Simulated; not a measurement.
# Cl4Be2, a composed functional: a self-consistent calculation at fixed positions

Program: an electronic-structure code (development build), plane waves with its own PAW datasets. The cell is a crystal's, with a point defect. It was generated, and needn't be a real material.

## Input

Lengths are in Å, energies in eV and positions fractional. Keys for the starting density, mixing and convergence are left out.

```yaml
crystal:
  lattice:
    - [0.00393, 0.009425, 5.189491]
    - [5.222935, -0.01214, 0.003974]
    - [2.598239, 4.887629, -2.583917]
  atoms:
    - { symbol: Cl, position: [0.154601, 0.094083, 0.249846] }
    - { symbol: Cl, position: [0.883721, 0.951737, 0.755595] }
    - { symbol: Be, position: [0.393382, 0.285278, 0.770341] }
    - { symbol: Cl, position: [0.573307, 0.665961, 0.222583] }
    - { symbol: Be, position: [0.255998, 0.006419, 0.980821] }
    - { symbol: Cl, position: [0.762167, 0.035234, 0.975333] }
kpoints:
  mp_grid: { grid: [2, 2, 2], shift: [0, 0, 0] }
magnetization:
  spin_polarized: false
scf:
  occupations: { method: fermi_dirac, width: 0.0221 }
hamiltonian:
  pseudopotentials: { kind: paw }
  xc:
    exchange: pbe
    correlation: pbe
    exx: { coeff: 0.339, omega: 0.165 }
total_charge: 1
basis:
  ecutwfc: 420
```

## Result

The hybrid ran on the mesh above. Its free energy and density were then corrected to a 4×4×4 mesh, by adding the change that a PBE run showed between the two meshes.

- Free energy: -4504.4290 eV per cell, -750.7382 eV per atom (its zero depends on the PAW datasets)
- Valence electrons: 31
- k-points at the start of the run: 8
- Spin: not polarised

Electrons near each atom are the smooth valence density's integral over a sphere (radii in Å: Cl 1.28, Be 1.31). The spheres may overlap, only waves up to 11 Å⁻¹ are summed, and the values aren't ionic charges.

| Atom | Electrons |
|---|---|
| Cl 1 | 6.30 |
| Cl 2 | 6.40 |
| Be 3 | 1.79 |
| Cl 4 | 6.29 |
| Be 5 | 2.71 |
| Cl 6 | 6.69 |

Long-wave Fourier components of the smooth valence density, as its integral over the cell times exp(-iG·r), in electrons:

| h k l | d, Å | Re | Im |
|---|---|---|---|
| 0 0 1 | 4.898 | 7.66 | -3.69 |
| 0 1 0 | 4.618 | 12.4 | 0.99 |
| 0 1 1 | 4.600 | 6.81 | 3.45 |
| 1 0 0 | 4.593 | 1.53 | 4.63 |
| 1 0 -1 | 4.579 | 4.95 | -0.71 |
| 1 1 0 | 3.684 | 3.09 | -1.64 |
| 1 -1 -1 | 3.679 | 1.31 | 7.34 |
| 1 -1 0 | 2.950 | 8.59 | 4.33 |
| 1 1 -1 | 2.945 | 11.0 | 1.03 |
| 1 1 1 | 2.943 | -9.43 | 3.39 |
| 1 -1 -2 | 2.933 | -9.42 | 1.73 |
| 0 1 -1 | 2.775 | 2.38 | -2.83 |
| 1 0 1 | 2.768 | -3.79 | 5.61 |
| 0 1 2 | 2.763 | 0.46 | 0.00 |

This state isn't known to be the ground state.
